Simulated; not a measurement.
# Se2Cr2, a composed functional: a self-consistent calculation at fixed positions

Program: an electronic-structure code (development build), plane waves with its own PAW datasets. The cell is a known structure type with other elements put in, at an estimated volume. It was generated, and needn't be a real material.

## Input

Lengths are in Å, energies in eV and positions fractional. Keys for the starting density, mixing and convergence are left out.

```yaml
crystal:
  lattice:
    - [1.74936104, 3.02998064, 0.0]
    - [-1.74936104, 3.02998064, 0.0]
    - [0.0, 0.0, 5.86708694]
  atoms:
    - { symbol: Se, position: [0.0, 0.0, 0.0] }
    - { symbol: Se, position: [0.0, 0.0, 0.5] }
    - { symbol: Cr, position: [0.3333, 0.3334, 0.25] }
    - { symbol: Cr, position: [0.6666, 0.6667, 0.75] }
kpoints:
  mp_grid: { grid: [6, 6, 3], shift: [0.0, 0.0, 0.5] }
magnetization:
  spin_polarized: false
scf:
  occupations: { method: gaussian, width: 0.1274 }
  lower_state_search: "off"
hamiltonian:
  pseudopotentials: { kind: paw }
  xc: { exchange: { pbe: 0.66, rpbe: 0.34 }, correlation: pbe }
basis:
  ecutwfc: 420
```

## Result

- Free energy: -17698.8281 eV per cell, -4424.7070 eV per atom (its zero depends on the PAW datasets)
- Energy extrapolated to zero smearing: -17698.7885 eV per cell
- Valence electrons: 60
- k-points at the start of the run: 26
- Spin: not polarised

Electrons near each atom are the smooth valence density's integral over a sphere (radii in Å: Se 1.40, Cr 1.40). The spheres may overlap, only waves up to 11 Å⁻¹ are summed, and the values aren't ionic charges.

| Atom | Electrons |
|---|---|
| Se 1 | 15.38 |
| Se 2 | 15.38 |
| Cr 3 | 13.52 |
| Cr 4 | 13.52 |

Long-wave Fourier components of the smooth valence density, as its integral over the cell times exp(-iG·r), in electrons:

| h k l | d, Å | Re | Im |
|---|---|---|---|
| 0 1 0 | 3.030 | 12.4 | 0.00 |
| 1 0 0 | 3.030 | 12.4 | 0.00 |
| 1 1 0 | 3.030 | 12.4 | 0.00 |
| 0 0 2 | 2.933 | 2.85 | 0.00 |
| 0 1 1 | 2.692 | -15.1 | 0.00 |
| 0 1 -1 | 2.692 | 15.1 | 0.00 |
| 1 0 1 | 2.692 | -15.1 | 0.00 |
| 1 0 -1 | 2.692 | 15.1 | 0.00 |
| 1 1 1 | 2.692 | 15.1 | 0.00 |
| 1 1 -1 | 2.692 | -15.1 | 0.00 |
| 0 1 2 | 2.108 | 23.4 | 0.00 |
| 0 1 -2 | 2.108 | 23.4 | 0.00 |
| 1 0 2 | 2.108 | 23.4 | 0.00 |
| 1 0 -2 | 2.108 | 23.4 | 0.00 |

This state isn't known to be the ground state.
